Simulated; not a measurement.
# Au3RbSe2, r2SCAN: a self-consistent calculation at fixed positions

Program: an electronic-structure code (development build), plane waves with its own PAW datasets. The cell is strained, with displaced atoms. It was generated, and needn't be a real material.

## Input

Lengths are in Å, energies in eV and positions fractional. Keys for the starting density, mixing and convergence are left out.

```yaml
crystal:
  lattice:
    - [6.221862, 0.108626, -0.094774]
    - [-3.016858, 5.233568, -0.050154]
    - [-0.081004, -0.096266, 5.38718]
  atoms:
    - { symbol: Au, position: [0.50705, 0.011245, 0.999019] }
    - { symbol: Au, position: [0.036808, 0.487088, 0.996392] }
    - { symbol: Au, position: [0.522423, 0.52586, 0.043766] }
    - { symbol: Rb, position: [0.029765, 0.028335, 0.447344] }
    - { symbol: Se, position: [0.677293, 0.37205, 0.263446] }
    - { symbol: Se, position: [0.365889, 0.664652, 0.67752] }
kpoints:
  mp_grid: { grid: [4, 4, 4], shift: [0.0, 0.5, 0.0] }
magnetization:
  spin_polarized: false
scf:
  occupations: { method: fermi_dirac }
  lower_state_search: "off"
hamiltonian:
  pseudopotentials: { kind: paw }
  xc: r2scan
basis:
  ecutwfc: 500
```

## Result

- Free energy: -53725.7365 eV per cell, -8954.2894 eV per atom (its zero depends on the PAW datasets)
- Energy extrapolated to zero smearing: -53725.7365 eV per cell
- Valence electrons: 98
- k-points at the start of the run: 32
- Spin: not polarised

Electrons near each atom are the smooth valence density's integral over a sphere (radii in Å: Au 1.40, Rb 1.40, Se 1.40). The spheres may overlap, only waves up to 11 Å⁻¹ are summed, and the values aren't ionic charges.

| Atom | Electrons |
|---|---|
| Au 1 | 17.97 |
| Au 2 | 17.85 |
| Au 3 | 18.39 |
| Rb 4 | 7.44 |
| Se 5 | 16.05 |
| Se 6 | 15.16 |

Long-wave Fourier components of the smooth valence density, as the integral over the cell of the density times exp(-iG·r), in electrons:

| h k l | d, Å | Re | Im |
|---|---|---|---|
| 1 0 0 | 5.441 | -25.4 | 0.13 |
| 0 0 1 | 5.383 | 34.2 | -7.46 |
| 0 1 0 | 5.283 | -26.1 | 0.94 |
| 1 -1 0 | 5.279 | -17.7 | 5.00 |
| 1 0 -1 | 3.913 | -34.6 | 3.14 |
| 0 1 -1 | 3.839 | 3.46 | -7.69 |
| 1 -1 -1 | 3.783 | 5.41 | 5.07 |
| 1 -1 1 | 3.756 | -38.7 | -5.02 |
| 1 0 1 | 3.745 | 5.21 | 3.66 |
| 0 1 1 | 3.705 | -32.1 | 1.62 |
| 1 1 0 | 3.111 | 13.0 | -7.47 |
| 2 -1 0 | 3.108 | 15.1 | 3.38 |
| 1 -2 0 | 3.020 | 12.2 | -5.15 |
| 1 1 -1 | 2.749 | -17.4 | 7.04 |

This state isn't known to be the ground state.
